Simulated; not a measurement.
# Li4O8W2, r2SCAN: a self-consistent calculation at fixed positions

Program: an electronic-structure code (development build), plane waves with its own PAW datasets. The cell is strained, with displaced atoms. It was generated, and needn't be a real material.

## Input

Lengths are in Å, energies in eV and positions fractional. Keys for the starting density, mixing and convergence are left out.

```yaml
crystal:
  lattice:
    - [4.786719, 3.036726, 0.063379]
    - [4.889177, -3.204559, -0.050509]
    - [0.043561, -0.09639, -5.065702]
  atoms:
    - { symbol: Li, position: [0.649412, 0.957038, 0.763264] }
    - { symbol: Li, position: [0.048344, 0.347882, 0.754802] }
    - { symbol: Li, position: [0.322224, 0.054592, 0.238078] }
    - { symbol: Li, position: [0.936187, 0.632562, 0.251489] }
    - { symbol: O, position: [0.272545, 0.993481, 0.88436] }
    - { symbol: O, position: [0.99806, 0.719619, 0.62602] }
    - { symbol: O, position: [0.716596, 0.020873, 0.146071] }
    - { symbol: O, position: [0.983129, 0.256891, 0.377329] }
    - { symbol: W, position: [0.3293, 0.679754, 0.742089] }
    - { symbol: W, position: [0.676653, 0.325205, 0.239712] }
    - { symbol: O, position: [0.509421, 0.298317, 0.570692] }
    - { symbol: O, position: [0.700841, 0.507116, 0.957141] }
    - { symbol: O, position: [0.498072, 0.724769, 0.427652] }
    - { symbol: O, position: [0.288798, 0.495916, 0.055185] }
kpoints:
  mp_grid: { grid: [4, 4, 4], shift: [0.0, 0.5, 0.0] }
magnetization:
  spin_polarized: false
scf:
  occupations: { method: fermi_dirac }
  lower_state_search: "off"
hamiltonian:
  pseudopotentials: { kind: paw }
  xc: r2scan
basis:
  ecutwfc: 500
```

## Result

- Free energy: -26175.5299 eV per cell, -1869.6807 eV per atom (its zero depends on the PAW datasets)
- Energy extrapolated to zero smearing: -26175.5299 eV per cell
- Valence electrons: 88
- k-points at the start of the run: 32
- Spin: not polarised

Electrons near each atom are the smooth valence density's integral over a sphere (radii in Å: Li 1.40, O 0.95, W 1.40). The spheres may overlap, only waves up to 11 Å⁻¹ are summed, and the values aren't ionic charges.

| Atom | Electrons |
|---|---|
| Li 1 | 3.14 |
| Li 2 | 3.08 |
| Li 3 | 3.50 |
| Li 4 | 3.05 |
| O 5 | 5.73 |
| O 6 | 5.72 |
| O 7 | 5.80 |
| O 8 | 5.86 |
| W 9 | 12.96 |
| W 10 | 13.84 |
| O 11 | 5.73 |
| O 12 | 5.87 |
| O 13 | 5.72 |
| O 14 | 5.75 |

Long-wave Fourier components of the smooth valence density, as its integral over the cell times exp(-iG·r), in electrons:

| h k l | d, Å | Re | Im |
|---|---|---|---|
| 0 1 0 | 5.322 | -11.8 | -0.52 |
| 1 0 0 | 5.162 | -12.8 | 0.88 |
| 0 0 1 | 5.063 | 0.75 | -1.10 |
| 1 1 0 | 4.836 | 16.9 | -1.54 |
| 0 1 1 | 3.735 | -16.7 | -1.68 |
| 1 0 -1 | 3.665 | -19.5 | -0.54 |
| 0 1 -1 | 3.606 | 17.0 | -0.48 |
| 1 0 1 | 3.566 | 15.1 | -0.57 |
| 1 1 1 | 3.508 | -1.52 | -0.98 |
| 1 1 -1 | 3.486 | 0.79 | 0.11 |
| 1 -1 0 | 3.118 | -10.2 | -0.08 |
| 1 2 0 | 2.904 | -11.2 | -2.85 |
| 2 1 0 | 2.825 | -14.0 | 0.24 |
| 1 -1 -1 | 2.700 | -0.56 | -1.71 |

This state isn't known to be the ground state.
